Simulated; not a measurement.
# Gd2MoC3, r2SCAN: a self-consistent calculation at fixed positions

Program: an electronic-structure code (development build), plane waves with its own PAW datasets. The cell is a crystal's, with a point defect. It was generated, and needn't be a real material.

## Input

Lengths are in Å, energies in eV and positions fractional. Keys for the starting density, mixing and convergence are left out.

```yaml
crystal:
  lattice:
    - [-0.052831, 3.333091, -0.016119]
    - [6.031131, -1.759934, 0.047619]
    - [2.250311, -0.010132, -5.235405]
  atoms:
    - { symbol: Gd, position: [0.401002, 0.797581, 0.835502] }
    - { symbol: Gd, position: [0.608309, 0.193031, 0.174577] }
    - { symbol: Mo, position: [0.167484, 0.32354, 0.700549] }
    - { symbol: C, position: [0.244567, 0.511876, 0.267812] }
    - { symbol: C, position: [0.744117, 0.493767, 0.747285] }
    - { symbol: C, position: [0.014295, 0.976863, 0.003942] }
kpoints:
  mp_grid: { grid: [6, 3, 4], shift: [0.0, 0.5, 0.5] }
magnetization:
  spin_polarized: false
scf:
  occupations: { method: gaussian, width: 0.0209 }
  lower_state_search: standard
hamiltonian:
  pseudopotentials: { kind: paw }
  xc: r2scan
total_charge: -1
basis:
  ecutwfc: 500
```

## Result

- Free energy: -24383.6870 eV per cell, -4063.9478 eV per atom (its zero depends on the PAW datasets)
- Energy extrapolated to zero smearing: -24383.6866 eV per cell
- Valence electrons: 63
- k-points at the start of the run: 36
- Spin: not polarised

Electrons near each atom are the smooth valence density's integral over a sphere (radii in Å: Gd 1.40, Mo 1.40, C 1.06). The spheres may overlap, only waves up to 11 Å⁻¹ are summed, and the values aren't ionic charges.

| Atom | Electrons |
|---|---|
| Gd 1 | 16.13 |
| Gd 2 | 16.10 |
| Mo 3 | 13.06 |
| C 4 | 3.43 |
| C 5 | 3.92 |
| C 6 | 3.77 |

Long-wave Fourier components of the smooth valence density, as its integral over the cell times exp(-iG·r), in electrons:

| h k l | d, Å | Re | Im |
|---|---|---|---|
| 0 1 0 | 5.530 | 0.91 | -9.36 |
| 0 0 1 | 5.250 | 13.9 | 10.2 |
| 0 1 1 | 4.868 | -4.04 | -1.21 |
| 0 1 -1 | 3.231 | 18.8 | 7.58 |
| 1 -1 0 | 3.219 | -11.6 | 7.20 |
| 1 0 0 | 3.162 | -10.8 | -6.66 |
| 0 2 1 | 2.968 | -22.0 | -5.78 |
| 1 -1 -1 | 2.881 | 4.01 | -6.74 |
| 1 0 1 | 2.865 | 5.63 | 4.93 |
| 0 1 2 | 2.837 | -14.1 | 7.40 |
| 0 2 0 | 2.765 | -13.4 | 5.00 |
| 1 -1 1 | 2.625 | -17.0 | 2.86 |
| 0 0 2 | 2.625 | -17.1 | -2.85 |
| 1 0 -1 | 2.575 | -17.3 | -1.20 |

This state isn't known to be the ground state.
